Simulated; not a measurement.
# BrCd2O4Y, revPBE: a self-consistent calculation at fixed positions

Program: an electronic-structure code (development build), plane waves with its own PAW datasets. The cell is a known structure type with other elements put in, then strained and with its atoms displaced. It was generated, and needn't be a real material.

## Input

Lengths are in Å, energies in eV and positions fractional. Keys for the starting density, mixing and convergence are left out.

```yaml
crystal:
  lattice:
    - [3.804865, -0.024861, -0.039992]
    - [-0.024861, 3.79443, 0.005936]
    - [-0.094865, 0.014081, 9.013066]
  atoms:
    - { symbol: Br, position: [0.939629, 0.961311, 0.500213] }
    - { symbol: Cd, position: [0.513427, 0.517792, 0.724774] }
    - { symbol: Cd, position: [0.49464, 0.458772, 0.249069] }
    - { symbol: O, position: [0.509919, 0.045576, 0.877525] }
    - { symbol: O, position: [0.006638, 0.54625, 0.862675] }
    - { symbol: O, position: [0.485134, 0.042181, 0.165968] }
    - { symbol: O, position: [0.940123, 0.489849, 0.142706] }
    - { symbol: "Y", position: [0.986202, 0.019134, 0.979162] }
kpoints:
  mp_grid: { grid: [5, 5, 2], shift: [0.5, 0.5, 0.0] }
magnetization:
  spin_polarized: false
scf:
  occupations: { method: fermi_dirac }
  lower_state_search: "off"
hamiltonian:
  pseudopotentials: { kind: paw }
  xc: revpbe
basis:
  ecutwfc: 420
```

## Result

- Free energy: -25435.0543 eV per cell, -3179.3818 eV per atom (its zero depends on the PAW datasets)
- Energy extrapolated to zero smearing: -25434.9789 eV per cell
- Valence electrons: 82
- k-points at the start of the run: 26
- Spin: not polarised

Electrons near each atom are the smooth valence density's integral over a sphere (radii in Å: Br 1.40, Cd 1.40, O 0.95, Y 1.40). The spheres may overlap, only waves up to 11 Å⁻¹ are summed, and the values aren't ionic charges.

| Atom | Electrons |
|---|---|
| Br 1 | 6.02 |
| Cd 2 | 18.56 |
| Cd 3 | 19.38 |
| O 4 | 5.70 |
| O 5 | 5.67 |
| O 6 | 5.72 |
| O 7 | 5.61 |
| Y 8 | 9.35 |

Long-wave Fourier components of the smooth valence density, as its integral over the cell times exp(-iG·r), in electrons:

| h k l | d, Å | Re | Im |
|---|---|---|---|
| 0 0 1 | 9.011 | 15.2 | -0.01 |
| 0 0 2 | 4.506 | -24.3 | -2.50 |
| 1 0 0 | 3.804 | -20.2 | 4.40 |
| 0 1 0 | 3.794 | -19.3 | -3.63 |
| 1 0 -1 | 3.531 | 5.88 | -2.01 |
| 0 1 1 | 3.501 | -2.27 | -2.91 |
| 0 1 -1 | 3.493 | 11.2 | -2.81 |
| 1 0 1 | 3.478 | 4.17 | 1.85 |
| 0 0 3 | 3.004 | -7.50 | 7.28 |
| 1 0 -2 | 2.937 | 32.4 | -4.59 |
| 0 1 2 | 2.906 | 31.6 | 8.53 |
| 0 1 -2 | 2.898 | 32.9 | -3.79 |
| 1 0 2 | 2.877 | 34.5 | 5.96 |
| 1 -1 0 | 2.704 | 15.4 | -5.90 |

This state isn't known to be the ground state.
